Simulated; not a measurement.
# K4Ag2As2, PBE: a self-consistent calculation at fixed positions

Program: an electronic-structure code (development build), plane waves with its own PAW datasets. The cell matches entry 7209309 of the Crystallography Open Database, at 1.048 times its volume per atom.

## Input

Lengths are in Å, energies in eV and positions fractional. Keys for the starting density, mixing and convergence are left out.

```yaml
crystal:
  lattice:
    - [5.088429, 4.021991, 0.0]
    - [5.088429, -4.021991, 0.0]
    - [0.0, 0.0, -6.114239]
  atoms:
    - { symbol: K, position: [0.6873, 0.9699, 0.753] }
    - { symbol: K, position: [0.3127, 0.0301, 0.253] }
    - { symbol: K, position: [0.9699, 0.6873, 0.247] }
    - { symbol: K, position: [0.0301, 0.3127, 0.747] }
    - { symbol: Ag, position: [0.4982, 0.4982, 0.0] }
    - { symbol: Ag, position: [0.5018, 0.5018, 0.5] }
    - { symbol: As, position: [0.2419, 0.7581, 0.75] }
    - { symbol: As, position: [0.7581, 0.2419, 0.25] }
kpoints:
  mp_grid: { grid: [3, 3, 3], shift: [0.5, 0.5, 0.5] }
magnetization:
  spin_polarized: false
scf:
  occupations: { method: fermi_dirac }
  lower_state_search: "off"
hamiltonian:
  pseudopotentials: { kind: paw }
  xc: pbe
basis:
  ecutwfc: 420
```

## Result

- Free energy: -31047.7983 eV per cell, -3880.9748 eV per atom (its zero depends on the PAW datasets)
- Energy extrapolated to zero smearing: -31047.7982 eV per cell
- Valence electrons: 104
- k-points at the start of the run: 8
- Spin: not polarised

Electrons near each atom are the smooth valence density's integral over a sphere (radii in Å: K 1.40, Ag 1.40, As 1.40). The spheres may overlap, only waves up to 11 Å⁻¹ are summed, and the values aren't ionic charges.

| Atom | Electrons |
|---|---|
| K 1 | 7.83 |
| K 2 | 7.83 |
| K 3 | 7.83 |
| K 4 | 7.83 |
| Ag 5 | 18.06 |
| Ag 6 | 18.06 |
| As 7 | 14.00 |
| As 8 | 14.00 |

Long-wave Fourier components of the smooth valence density, as the integral over the cell of the density times exp(-iG·r), in electrons:

| h k l | d, Å | Re | Im |
|---|---|---|---|
| 0 1 0 | 6.311 | -23.9 | 0.00 |
| 1 0 0 | 6.311 | -23.9 | 0.00 |
| 1 1 0 | 5.088 | 43.3 | 0.00 |
| 0 1 1 | 4.391 | -15.1 | -0.08 |
| 0 1 -1 | 4.391 | 15.1 | -0.08 |
| 1 0 1 | 4.391 | 15.1 | -0.08 |
| 1 0 -1 | 4.391 | -15.1 | -0.08 |
| 1 -1 0 | 4.022 | 0.95 | 0.00 |
| 1 1 1 | 3.911 | 0.00 | 1.05 |
| 1 1 -1 | 3.911 | 0.00 | 1.05 |
| 1 -1 1 | 3.360 | -19.4 | 0.00 |
| 1 -1 -1 | 3.360 | 19.4 | 0.00 |
| 0 2 0 | 3.155 | 7.88 | 0.00 |
| 2 0 0 | 3.155 | 7.88 | 0.00 |

This state isn't known to be the ground state.
